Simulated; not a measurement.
# NaIrSb2F6, a composed functional: a self-consistent calculation at fixed positions

Program: an electronic-structure code (development build), plane waves with its own PAW datasets. The cell is a known structure type with other elements put in, at an estimated volume. It was generated, and needn't be a real material.

## Input

Lengths are in Å, energies in eV and positions fractional. Keys for the starting density, mixing and convergence are left out.

```yaml
crystal:
  lattice:
    - [0.0, 4.02325, 4.02325]
    - [4.02325, 0.0, 4.02325]
    - [4.02325, 4.02325, 0.0]
  atoms:
    - { symbol: Na, position: [0.5, 0.5, 0.5] }
    - { symbol: Ir, position: [0.0, 0.0, 0.0] }
    - { symbol: Sb, position: [0.25, 0.25, 0.25] }
    - { symbol: Sb, position: [0.75, 0.75, 0.75] }
    - { symbol: F, position: [0.766, 0.234, 0.234] }
    - { symbol: F, position: [0.234, 0.766, 0.234] }
    - { symbol: F, position: [0.234, 0.766, 0.766] }
    - { symbol: F, position: [0.766, 0.234, 0.766] }
    - { symbol: F, position: [0.234, 0.234, 0.766] }
    - { symbol: F, position: [0.766, 0.766, 0.234] }
kpoints:
  mp_grid: { grid: [4, 4, 4], shift: [0.0, 0.0, 0.0] }
magnetization:
  spin_polarized: false
scf:
  occupations: { method: fermi_dirac }
  lower_state_search: "off"
hamiltonian:
  pseudopotentials: { kind: paw }
  xc:
    exchange: { pbe: { weight: 1.0, kappa: 1.17, mu: 0.1255 } }
    correlation: lyp
basis:
  ecutwfc: 420
```

## Result

- Free energy: -30845.7148 eV per cell, -3084.5715 eV per atom (its zero depends on the PAW datasets)
- Energy extrapolated to zero smearing: -30845.6453 eV per cell
- Valence electrons: 98
- k-points at the start of the run: 8
- Spin: not polarised

Electrons near each atom are the smooth valence density's integral over a sphere (radii in Å: Na 1.40, Ir 1.40, Sb 1.40, F 0.96). The spheres may overlap, only waves up to 11 Å⁻¹ are summed, and the values aren't ionic charges.

| Atom | Electrons |
|---|---|
| Na 1 | 8.81 |
| Ir 2 | 17.38 |
| Sb 3 | 12.79 |
| Sb 4 | 12.79 |
| F 5 | 6.77 |
| F 6 | 6.77 |
| F 7 | 6.77 |
| F 8 | 6.77 |
| F 9 | 6.77 |
| F 10 | 6.77 |

Long-wave Fourier components of the smooth valence density, as its integral over the cell times exp(-iG·r), in electrons:

| h k l | d, Å | Re | Im |
|---|---|---|---|
| 0 0 1 | 4.646 | 9.28 | 0.00 |
| 0 1 0 | 4.646 | 9.28 | 0.00 |
| 1 0 0 | 4.646 | 9.28 | 0.00 |
| 1 1 1 | 4.646 | 9.28 | 0.00 |
| 0 1 1 | 4.023 | 10.6 | 0.00 |
| 1 0 1 | 4.023 | 10.6 | 0.00 |
| 1 1 0 | 4.023 | 10.6 | 0.00 |
| 0 1 -1 | 2.845 | 22.5 | 0.00 |
| 1 0 -1 | 2.845 | 22.5 | 0.00 |
| 1 1 2 | 2.845 | 22.5 | 0.00 |
| 1 2 1 | 2.845 | 22.5 | 0.00 |
| 1 -1 0 | 2.845 | 22.5 | 0.00 |
| 2 1 1 | 2.845 | 22.5 | 0.00 |
| 0 1 2 | 2.426 | 0.88 | 0.00 |

This state isn't known to be the ground state.
